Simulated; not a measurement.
# Au2Br6Cs2, a composed functional: a self-consistent calculation at fixed positions

Program: an electronic-structure code (development build), plane waves with its own PAW datasets. The cell is strained, with displaced atoms. It was generated, and needn't be a real material.

## Input

Lengths are in Å, energies in eV and positions fractional. Keys for the starting density, mixing and convergence are left out.

```yaml
crystal:
  lattice:
    - [0.163108, 7.895818, 0.157816]
    - [7.853294, 0.163108, -0.055569]
    - [4.048693, 3.914467, -5.593739]
  atoms:
    - { symbol: Au, position: [0.988227, 0.034102, 0.007091] }
    - { symbol: Au, position: [0.494845, 0.502644, 0.997335] }
    - { symbol: Br, position: [0.213641, 0.256407, 0.987179] }
    - { symbol: Br, position: [0.170213, 0.766764, 0.057229] }
    - { symbol: Br, position: [0.795894, 0.772474, 0.008216] }
    - { symbol: Br, position: [0.787722, 0.261511, 0.921299] }
    - { symbol: Br, position: [0.731034, 0.745242, 0.541232] }
    - { symbol: Br, position: [0.319271, 0.29642, 0.454261] }
    - { symbol: Cs, position: [0.752854, 0.220291, 0.501272] }
    - { symbol: Cs, position: [0.223974, 0.786805, 0.499259] }
kpoints:
  mp_grid: { grid: [3, 3, 3], shift: [0.5, 0.5, 0.5] }
magnetization:
  spin_polarized: false
scf:
  occupations: { method: fermi_dirac, width: 0.0135 }
  lower_state_search: "off"
hamiltonian:
  pseudopotentials: { kind: paw }
  xc: { exchange: pbe, correlation: lyp }
basis:
  ecutwfc: 420
```

## Result

- Free energy: -54309.1098 eV per cell, -5430.9110 eV per atom (its zero depends on the PAW datasets)
- Energy extrapolated to zero smearing: -54309.1098 eV per cell
- Valence electrons: 98
- k-points at the start of the run: 14
- Spin: not polarised

Electrons near each atom are the smooth valence density's integral over a sphere (radii in Å: Au 1.40, Br 1.40, Cs 1.40). The spheres may overlap, only waves up to 11 Å⁻¹ are summed, and the values aren't ionic charges.

| Atom | Electrons |
|---|---|
| Au 1 | 17.93 |
| Au 2 | 17.66 |
| Br 3 | 6.11 |
| Br 4 | 6.09 |
| Br 5 | 6.03 |
| Br 6 | 6.15 |
| Br 7 | 6.06 |
| Br 8 | 6.04 |
| Cs 9 | 6.67 |
| Cs 10 | 6.66 |

Long-wave Fourier components of the smooth valence density, as its integral over the cell times exp(-iG·r), in electrons:

| h k l | d, Å | Re | Im |
|---|---|---|---|
| 1 0 0 | 6.591 | 5.11 | 1.77 |
| 0 1 1 | 6.490 | 1.68 | -4.23 |
| 0 1 0 | 6.396 | 1.25 | -3.14 |
| 1 0 1 | 6.343 | 1.70 | -0.60 |
| 1 1 1 | 5.683 | 31.0 | -3.75 |
| 0 0 1 | 5.641 | 30.2 | 0.24 |
| 1 -1 0 | 5.450 | 31.3 | 2.42 |
| 1 1 0 | 4.040 | 30.1 | 2.27 |
| 1 -1 -1 | 3.998 | 31.1 | 5.77 |
| 1 1 2 | 3.967 | 28.4 | 2.11 |
| 2 0 1 | 3.943 | 30.0 | -0.80 |
| 0 2 1 | 3.924 | 27.3 | -6.83 |
| 1 -1 1 | 3.845 | 27.5 | 3.43 |
| 1 0 -1 | 3.450 | 9.30 | 0.83 |

This state isn't known to be the ground state.
